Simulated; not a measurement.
# Pt2H2As2S4, PBE: a self-consistent calculation at fixed positions

Program: an electronic-structure code (development build), plane waves with its own PAW datasets. The cell is a known structure type with other elements put in, then strained and with its atoms displaced. It was generated, and needn't be a real material.

## Input

Lengths are in Å, energies in eV and positions fractional. Keys for the starting density, mixing and convergence are left out.

```yaml
crystal:
  lattice:
    - [-5.748446, 0.018238, 0.181025]
    - [-0.116187, 0.046552, 3.679382]
    - [-0.082833, 7.732116, 1.938074]
  atoms:
    - { symbol: Pt, position: [0.729254, 0.970634, 0.320005] }
    - { symbol: Pt, position: [0.226361, 0.267335, 0.638077] }
    - { symbol: H, position: [0.741104, 0.559995, 0.885004] }
    - { symbol: H, position: [0.23629, 0.490899, 0.10624] }
    - { symbol: As, position: [0.124651, 0.812182, 0.455279] }
    - { symbol: As, position: [0.637543, 0.322968, 0.548831] }
    - { symbol: S, position: [0.32109, 0.690148, 0.823652] }
    - { symbol: S, position: [0.830531, 0.434852, 0.174488] }
    - { symbol: S, position: [0.352907, 0.01221, 0.212122] }
    - { symbol: S, position: [0.811633, 0.170514, 0.742666] }
kpoints:
  mp_grid: { grid: [3, 5, 3], shift: [0.0, 0.5, 0.0] }
magnetization:
  spin_polarized: false
scf:
  occupations: { method: fermi_dirac }
  lower_state_search: "off"
hamiltonian:
  pseudopotentials: { kind: paw }
  xc: pbe
basis:
  ecutwfc: 420
```

## Result

- Free energy: -38393.2425 eV per cell, -3839.3242 eV per atom (its zero depends on the PAW datasets)
- Energy extrapolated to zero smearing: -38393.2043 eV per cell
- Valence electrons: 92
- k-points at the start of the run: 23
- Spin: not polarised

Electrons near each atom are the smooth valence density's integral over a sphere (radii in Å: Pt 1.40, H 0.66, As 1.40, S 1.32). The spheres may overlap, only waves up to 11 Å⁻¹ are summed, and the values aren't ionic charges.

| Atom | Electrons |
|---|---|
| Pt 1 | 17.67 |
| Pt 2 | 17.39 |
| H 3 | 0.44 |
| H 4 | 0.46 |
| As 5 | 14.50 |
| As 6 | 14.95 |
| S 7 | 5.34 |
| S 8 | 6.01 |
| S 9 | 5.37 |
| S 10 | 5.97 |

Long-wave Fourier components of the smooth valence density, as its integral over the cell times exp(-iG·r), in electrons:

| h k l | d, Å | Re | Im |
|---|---|---|---|
| 0 0 1 | 7.707 | -37.1 | -1.76 |
| 1 0 0 | 5.740 | 0.24 | 1.20 |
| 1 0 1 | 4.615 | 15.0 | 0.45 |
| 1 0 -1 | 4.592 | -18.7 | 2.61 |
| 0 0 2 | 3.853 | -2.00 | -5.29 |
| 0 1 1 | 3.593 | 9.77 | -6.95 |
| 0 1 0 | 3.553 | 9.28 | -10.9 |
| 1 0 2 | 3.207 | -7.54 | -2.27 |
| 1 0 -2 | 3.192 | 11.1 | -9.21 |
| 1 1 1 | 3.135 | -3.06 | -10.2 |
| 1 1 0 | 3.105 | 7.88 | 11.9 |
| 0 1 2 | 3.024 | -34.5 | 16.5 |
| 1 -1 -1 | 2.963 | -2.78 | 3.46 |
| 0 1 -1 | 2.953 | -18.8 | 19.4 |

This state isn't known to be the ground state.
